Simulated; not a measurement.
# Cs4Si2As3, r2SCAN: a self-consistent calculation at fixed positions

Program: an electronic-structure code (development build), plane waves with its own PAW datasets. The cell is a crystal's, with a point defect. It was generated, and needn't be a real material.

## Input

Lengths are in Å, energies in eV and positions fractional. Keys for the starting density, mixing and convergence are left out.

```yaml
crystal:
  lattice:
    - [0.03018, -0.003409, 6.289477]
    - [7.375014, -3.870018, 3.180654]
    - [7.218722, 3.629736, -3.112844]
  atoms:
    - { symbol: Cs, position: [0.337946, 0.005949, 0.697449] }
    - { symbol: Cs, position: [0.650967, 0.994864, 0.295632] }
    - { symbol: Cs, position: [0.145132, 0.699497, 0.99647] }
    - { symbol: Cs, position: [0.847178, 0.317878, 0.972891] }
    - { symbol: Si, position: [0.3098, 0.475549, 0.522972] }
    - { symbol: Si, position: [0.766622, 0.498076, 0.522601] }
    - { symbol: As, position: [0.321848, 0.735987, 0.416172] }
    - { symbol: As, position: [0.655032, 0.256176, 0.55475] }
    - { symbol: As, position: [0.149364, 0.415973, 0.759725] }
kpoints:
  mp_grid: { grid: [4, 3, 3], shift: [0.0, 0.0, 0.5] }
magnetization:
  spin_polarized: false
scf:
  occupations: { method: fermi_dirac }
  lower_state_search: "off"
hamiltonian:
  pseudopotentials: { kind: paw }
  xc: r2scan
basis:
  ecutwfc: 500
```

## Result

- Free energy: -38617.5281 eV per cell, -4290.8365 eV per atom (its zero depends on the PAW datasets)
- Energy extrapolated to zero smearing: -38617.4791 eV per cell
- Valence electrons: 89
- k-points at the start of the run: 19
- Spin: not polarised

Electrons near each atom are the smooth valence density's integral over a sphere (radii in Å: Cs 1.40, Si 1.40, As 1.40). The spheres may overlap, only waves up to 11 Å⁻¹ are summed, and the values aren't ionic charges.

| Atom | Electrons |
|---|---|
| Cs 1 | 6.69 |
| Cs 2 | 6.69 |
| Cs 3 | 6.69 |
| Cs 4 | 6.72 |
| Si 5 | 3.62 |
| Si 6 | 3.55 |
| As 7 | 14.33 |
| As 8 | 14.31 |
| As 9 | 14.31 |

Long-wave Fourier components of the smooth valence density, as its integral over the cell times exp(-iG·r), in electrons:

| h k l | d, Å | Re | Im |
|---|---|---|---|
| 0 1 1 | 7.294 | 18.1 | -11.6 |
| 0 1 0 | 6.757 | -11.2 | -7.30 |
| 0 0 1 | 6.577 | -20.7 | 13.5 |
| 1 1 0 | 5.795 | 11.3 | 7.25 |
| 1 0 -1 | 5.756 | 12.6 | -9.86 |
| 1 1 -1 | 4.819 | -13.2 | 11.2 |
| 1 0 0 | 4.815 | -5.24 | -11.1 |
| 0 2 1 | 4.142 | -3.72 | 9.30 |
| 1 2 0 | 4.075 | 6.41 | 3.22 |
| 1 -1 -1 | 4.045 | 8.75 | 1.62 |
| 0 1 2 | 4.018 | -21.1 | 0.62 |
| 1 1 1 | 3.993 | -14.7 | -13.9 |
| 1 0 -2 | 3.969 | -16.8 | 9.77 |
| 1 2 1 | 3.864 | -0.15 | 12.1 |

This state isn't known to be the ground state.
